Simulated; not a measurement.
# Li3LaBi2, a composed functional: a self-consistent calculation at fixed positions

Program: an electronic-structure code (development build), plane waves with its own PAW datasets. The cell matches entry 2020120 of the Crystallography Open Database, at 0.967 times its volume per atom.

## Input

Lengths are in Å, energies in eV and positions fractional. Keys for the starting density, mixing and convergence are left out.

```yaml
crystal:
  lattice:
    - [4.64824199, 0.0, 0.0]
    - [-2.324121, 4.02550018, 0.0]
    - [0.0, 0.0, 7.4584459]
  atoms:
    - { symbol: Li, position: [0.3333, 0.6667, 0.646] }
    - { symbol: Li, position: [0.6667, 0.3333, 0.354] }
    - { symbol: Li, position: [0.0, 0.0, 0.5] }
    - { symbol: La, position: [0.0, 0.0, 0.0] }
    - { symbol: Bi, position: [0.3333, 0.6667, 0.25575] }
    - { symbol: Bi, position: [0.6667, 0.3333, 0.74425] }
kpoints:
  mp_grid: { grid: [5, 5, 3], shift: [0.0, 0.0, 0.0] }
magnetization:
  spin_polarized: false
scf:
  occupations: { method: methfessel_paxton, width: 0.2162 }
  lower_state_search: "off"
hamiltonian:
  pseudopotentials: { kind: paw }
  xc: { exchange: { rpw86: 0.75, slater: 0.25 }, correlation: lda }
basis:
  ecutwfc: 420
```

## Result

- Free energy: -31836.4963 eV per cell, -5306.0827 eV per atom (its zero depends on the PAW datasets)
- Energy extrapolated to zero smearing: -31836.4971 eV per cell
- Valence electrons: 50
- k-points at the start of the run: 24
- Spin: not polarised

Electrons near each atom are the smooth valence density's integral over a sphere (radii in Å: Li 1.40, La 1.40, Bi 1.40). The spheres may overlap, only waves up to 11 Å⁻¹ are summed, and the values aren't ionic charges.

| Atom | Electrons |
|---|---|
| Li 1 | 2.77 |
| Li 2 | 2.77 |
| Li 3 | 2.51 |
| La 4 | 8.22 |
| Bi 5 | 13.12 |
| Bi 6 | 13.12 |

Long-wave Fourier components of the smooth valence density, as its integral over the cell times exp(-iG·r), in electrons:

| h k l | d, Å | Re | Im |
|---|---|---|---|
| 0 0 1 | 7.458 | 2.16 | 0.00 |
| 0 1 0 | 4.026 | -4.48 | 0.00 |
| 1 0 0 | 4.026 | -4.48 | 0.00 |
| 1 -1 0 | 4.026 | -4.49 | 0.00 |
| 0 0 2 | 3.729 | -13.1 | 0.00 |
| 0 1 1 | 3.542 | 18.2 | 0.00 |
| 0 1 -1 | 3.542 | -8.76 | 0.00 |
| 1 0 1 | 3.542 | -8.76 | 0.00 |
| 1 0 -1 | 3.542 | 18.2 | 0.00 |
| 1 -1 1 | 3.542 | 18.2 | 0.00 |
| 1 -1 -1 | 3.542 | -8.76 | 0.00 |
| 0 1 2 | 2.736 | 14.8 | 0.00 |
| 0 1 -2 | 2.736 | 10.5 | 0.00 |
| 1 0 2 | 2.736 | 10.5 | 0.00 |

This state isn't known to be the ground state.
